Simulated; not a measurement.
# As, r2SCAN: a self-consistent calculation at fixed positions

Program: an electronic-structure code (development build), plane waves with its own PAW datasets. The system is an isolated atom, molecule or cluster in a periodic box.

## Input

Lengths are in Å, energies in eV and positions fractional. Keys for the starting density, mixing and convergence are left out.

```yaml
crystal:
  lattice:
    - [10.333983, 0.0, 0.0]
    - [0.0, 8.961158, 0.0]
    - [0.0, 0.0, 9.696893]
  atoms:
    - { symbol: As, position: [0.534654, 0.523301, 0.363134] }
kpoints:
  mp_grid: { grid: [1, 1, 1], shift: [0.0, 0.0, 0.0] }
magnetization:
  spin_polarized: false
scf:
  occupations: { method: gaussian, width: 0.0195 }
  lower_state_search: "off"
hamiltonian:
  pseudopotentials: { kind: paw }
  xc: r2scan
basis:
  ecutwfc: 500
```

## Result

- Free energy: -4859.4555 eV per cell, -4859.4555 eV per atom (its zero depends on the PAW datasets)
- Energy extrapolated to zero smearing: -4859.4390 eV per cell
- Valence electrons: 15
- k-points at the start of the run: 1
- Spin: not polarised

Electrons near each atom are the smooth valence density's integral over a sphere (radii in Å: As 1.40). The spheres may overlap, only waves up to 11 Å⁻¹ are summed, and the values aren't ionic charges.

| Atom | Electrons |
|---|---|
| As 1 | 13.43 |

Long-wave Fourier components of the smooth valence density, as its integral over the cell times exp(-iG·r), in electrons:

| h k l | d, Å | Re | Im |
|---|---|---|---|
| 1 0 0 | 10.334 | -14.0 | 3.10 |
| 0 0 1 | 9.697 | -9.31 | -10.8 |
| 0 1 0 | 8.961 | -14.0 | 2.07 |
| 1 0 1 | 7.071 | 11.0 | 8.20 |
| 1 0 -1 | 7.071 | 6.48 | -12.1 |
| 1 1 0 | 6.770 | 12.7 | -4.84 |
| 1 -1 0 | 6.770 | 13.5 | -0.97 |
| 0 1 1 | 6.581 | 10.2 | 8.84 |
| 0 1 -1 | 6.581 | 7.23 | -11.4 |
| 1 1 1 | 5.551 | -11.4 | -6.18 |
| 1 1 -1 | 5.551 | -4.42 | 12.2 |
| 1 -1 1 | 5.551 | -9.16 | -9.22 |
| 1 -1 -1 | 5.551 | -7.76 | 10.4 |
| 2 0 0 | 5.167 | 11.5 | -5.37 |

This state isn't known to be the ground state.
